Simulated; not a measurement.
# BaRu3Sb3, a composed functional: a self-consistent calculation at fixed positions

Program: an electronic-structure code (development build), plane waves with its own PAW datasets. The system is an isolated atom, molecule or cluster in a periodic box.

## Input

Lengths are in Å, energies in eV and positions fractional. Keys for the starting density, mixing and convergence are left out.

```yaml
crystal:
  lattice:
    - [14.367178, 0.0, 0.0]
    - [0.0, 13.01675, 0.0]
    - [0.0, 0.0, 13.56292]
  atoms:
    - { symbol: Ba, position: [0.40530999, 0.62607279, 0.549341606] }
    - { symbol: Ru, position: [0.661219675, 0.602670506, 0.523436447], spin: 2 }
    - { symbol: Sb, position: [0.552690006, 0.612367871, 0.358869403] }
    - { symbol: Ru, position: [0.501884271, 0.430175799, 0.424020268], spin: 2 }
    - { symbol: Sb, position: [0.338780325, 0.382329679, 0.472529054] }
    - { symbol: Ru, position: [0.430508797, 0.37392721, 0.641130597], spin: 2 }
    - { symbol: Sb, position: [0.604562954, 0.423967486, 0.582420699] }
kpoints:
  mp_grid: { grid: [1, 1, 1], shift: [0.0, 0.0, 0.0] }
magnetization:
  spin_polarized: true
scf:
  occupations: { method: fermi_dirac, width: 0.0374 }
hamiltonian:
  pseudopotentials: { kind: paw }
  xc:
    exchange: { pbe: { weight: 1.0, kappa: 0.879, mu: 0.2641 } }
    correlation: pbe
total_charge: -1
basis:
  ecutwfc: 420
```

## Result

- Free energy: -43295.9573 eV per cell, -6185.1368 eV per atom (its zero depends on the PAW datasets)
- Energy extrapolated to zero smearing: -43295.9530 eV per cell
- Valence electrons: 104
- k-points at the start of the run: 1
- Spin: collinear
- Total spin moment of the cell: about 2.0 μB

Electrons near each atom are the smooth valence density's integral over a sphere (radii in Å: Ba 1.40, Ru 1.40, Sb 1.40). The spheres may overlap, only waves up to 11 Å⁻¹ are summed, and the values aren't ionic charges. The spin moments are the program's own, from other spheres that don't overlap.

| Atom | Electrons | Spin moment, μB |
|---|---|---|
| Ba 1 | 7.36 | -0.02 |
| Ru 2 | 14.82 | 1.02 |
| Sb 3 | 13.10 | -0.02 |
| Ru 4 | 15.03 | -0.31 |
| Sb 5 | 13.16 | -0.01 |
| Ru 6 | 14.82 | 1.09 |
| Sb 7 | 13.16 | -0.02 |

Long-wave Fourier components of the smooth valence density, as its integral over the cell times exp(-iG·r), in electrons:

| h k l | d, Å | Re | Im |
|---|---|---|---|
| 1 0 0 | 14.367 | -79.4 | 3.10 |
| 0 0 1 | 13.563 | -84.6 | 3.26 |
| 0 1 0 | 13.017 | -79.2 | -9.13 |
| 1 0 1 | 9.863 | 64.8 | -3.72 |
| 1 0 -1 | 9.863 | 61.2 | -2.01 |
| 1 1 0 | 9.646 | 44.6 | 2.97 |
| 1 -1 0 | 9.646 | 77.0 | -12.7 |
| 0 1 1 | 9.391 | 75.9 | 5.53 |
| 0 1 -1 | 9.391 | 53.8 | 8.77 |
| 1 1 1 | 7.861 | -46.1 | -0.32 |
| 1 1 -1 | 7.861 | -24.0 | -3.54 |
| 1 -1 1 | 7.861 | -51.9 | 8.38 |
| 1 -1 -1 | 7.861 | -72.3 | 12.8 |
| 2 0 0 | 7.184 | 28.7 | -4.38 |

A later search on this cell and these settings reached a state 21 meV per atom lower, so the state above isn't the ground state.
